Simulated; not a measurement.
# Br6Bi2Cs2, r2SCAN: a self-consistent calculation at fixed positions

Program: an electronic-structure code (development build), plane waves with its own PAW datasets. The cell is a known structure type with other elements put in, then strained and with its atoms displaced. It was generated, and needn't be a real material.

## Input

Lengths are in Å, energies in eV and positions fractional. Keys for the starting density, mixing and convergence are left out.

```yaml
crystal:
  lattice:
    - [8.362493, -0.042469, -0.079061]
    - [-0.042469, 8.207244, -0.017891]
    - [-0.056141, -0.012705, 5.837365]
  atoms:
    - { symbol: Br, position: [0.015385, 0.002524, 0.005928] }
    - { symbol: Br, position: [0.481613, 0.508593, 0.994238] }
    - { symbol: Br, position: [0.753202, 0.281559, 0.475792] }
    - { symbol: Br, position: [0.729591, 0.783963, 0.488465] }
    - { symbol: Br, position: [0.214016, 0.715361, 0.521384] }
    - { symbol: Br, position: [0.269953, 0.219344, 0.495477] }
    - { symbol: Bi, position: [0.999371, 0.002035, 0.494724] }
    - { symbol: Bi, position: [0.467053, 0.497795, 0.51536] }
    - { symbol: Cs, position: [0.492175, 0.999794, 0.022524] }
    - { symbol: Cs, position: [0.991095, 0.499801, 0.978389] }
kpoints:
  mp_grid: { grid: [2, 3, 3], shift: [0.5, 0.0, 0.0] }
magnetization:
  spin_polarized: false
scf:
  occupations: { method: gaussian, width: 0.1323 }
  lower_state_search: "off"
hamiltonian:
  pseudopotentials: { kind: paw }
  xc: r2scan
basis:
  ecutwfc: 500
```

## Result

- Free energy: -52962.2651 eV per cell, -5296.2265 eV per atom (its zero depends on the PAW datasets)
- Energy extrapolated to zero smearing: -52962.2487 eV per cell
- Valence electrons: 90
- k-points at the start of the run: 9
- Spin: not polarised

Electrons near each atom are the smooth valence density's integral over a sphere (radii in Å: Br 1.40, Bi 1.40, Cs 1.40). The spheres may overlap, only waves up to 11 Å⁻¹ are summed, and the values aren't ionic charges.

| Atom | Electrons |
|---|---|
| Br 1 | 6.08 |
| Br 2 | 6.08 |
| Br 3 | 6.06 |
| Br 4 | 6.07 |
| Br 5 | 6.10 |
| Br 6 | 6.11 |
| Bi 7 | 12.67 |
| Bi 8 | 12.68 |
| Cs 9 | 6.66 |
| Cs 10 | 6.66 |

Long-wave Fourier components of the smooth valence density, as its integral over the cell times exp(-iG·r), in electrons:

| h k l | d, Å | Re | Im |
|---|---|---|---|
| 1 0 0 | 8.361 | 0.25 | -3.75 |
| 0 1 0 | 8.207 | -0.05 | -0.17 |
| 1 -1 0 | 5.887 | 22.0 | 1.46 |
| 0 0 1 | 5.837 | -23.0 | 0.05 |
| 1 1 0 | 5.827 | 21.8 | 2.85 |
| 1 0 -1 | 4.829 | -2.04 | 1.07 |
| 0 1 -1 | 4.766 | 1.19 | 3.97 |
| 0 1 1 | 4.746 | -1.21 | -2.90 |
| 1 0 1 | 4.744 | 1.57 | 0.95 |
| 2 0 0 | 4.181 | 20.8 | 3.57 |
| 1 -1 -1 | 4.166 | -20.4 | -1.82 |
| 1 1 -1 | 4.158 | -19.7 | -4.90 |
| 1 -1 1 | 4.124 | -20.8 | -1.22 |
| 0 2 0 | 4.103 | 22.3 | -0.57 |

This state isn't known to be the ground state.
